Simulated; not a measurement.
# Si4Pr2, PBE: a self-consistent calculation at fixed positions

Program: an electronic-structure code (development build), plane waves with its own PAW datasets. The cell is strained, with displaced atoms. It was generated, and needn't be a real material.

## Input

Lengths are in Å, energies in eV and positions fractional. Keys for the starting density, mixing and convergence are left out.

```yaml
crystal:
  lattice:
    - [-0.048569, 4.164146, -0.057149]
    - [4.153826, -0.048569, -0.014324]
    - [2.076231, 2.151958, -6.96056]
  atoms:
    - { symbol: Si, position: [0.421359, 0.421321, 0.174636], spin: 0.0 }
    - { symbol: Si, position: [0.163303, 0.653674, 0.671428], spin: 0.0 }
    - { symbol: Si, position: [0.354794, 0.838414, 0.329134], spin: 0.0 }
    - { symbol: Si, position: [0.578677, 0.591062, 0.841761], spin: 0.0 }
    - { symbol: Pr, position: [0.986393, 0.99762, 0.994202], spin: 2.0 }
    - { symbol: Pr, position: [0.732686, 0.260505, 0.516793], spin: -2.0 }
kpoints:
  mp_grid: { grid: [5, 5, 3], shift: [0.5, 0.5, 0.0] }
magnetization:
  spin_polarized: true
scf:
  occupations: { method: methfessel_paxton, width: 0.0787 }
hamiltonian:
  pseudopotentials: { kind: paw }
  xc: pbe
basis:
  ecutwfc: 420
```

## Result

- Free energy: -16416.0396 eV per cell, -2736.0066 eV per atom (its zero depends on the PAW datasets)
- Energy extrapolated to zero smearing: -16416.0412 eV per cell
- Valence electrons: 42
- k-points at the start of the run: 38
- Spin: collinear
- Total spin moment of the cell: about 0.0 μB

Electrons near each atom are the smooth valence density's integral over a sphere (radii in Å: Si 1.40, Pr 1.40). The spheres may overlap, only waves up to 11 Å⁻¹ are summed, and the values aren't ionic charges. The spin moments are the program's own, from other spheres that don't overlap.

| Atom | Electrons | Spin moment, μB |
|---|---|---|
| Si 1 | 3.63 | 0.00 |
| Si 2 | 3.60 | 0.00 |
| Si 3 | 3.60 | 0.00 |
| Si 4 | 3.63 | 0.00 |
| Pr 5 | 10.52 | 2.02 |
| Pr 6 | 10.51 | -2.05 |

Long-wave Fourier components of the smooth valence density, as its integral over the cell times exp(-iG·r), in electrons:

| h k l | d, Å | Re | Im |
|---|---|---|---|
| 0 0 1 | 6.923 | 0.22 | 1.40 |
| 1 0 1 | 4.016 | 4.68 | -3.19 |
| 0 1 1 | 3.986 | 5.84 | 4.98 |
| 0 1 0 | 3.970 | 3.82 | -4.24 |
| 1 0 0 | 3.956 | 3.28 | 5.20 |
| 0 0 2 | 3.461 | 10.1 | -0.76 |
| 1 0 2 | 3.134 | 6.53 | 6.81 |
| 0 1 2 | 3.098 | 4.16 | -5.07 |
| 0 1 -1 | 3.076 | 5.55 | 5.86 |
| 1 0 -1 | 3.050 | 6.81 | -5.53 |
| 1 -1 0 | 2.975 | 0.09 | -0.32 |
| 1 1 1 | 2.906 | -0.04 | 0.96 |
| 1 -1 1 | 2.748 | 11.3 | 0.78 |
| 1 -1 -1 | 2.719 | 10.9 | 1.50 |

This state isn't known to be the ground state. An open f shell has many self-consistent states, and a run often ends in a higher one.
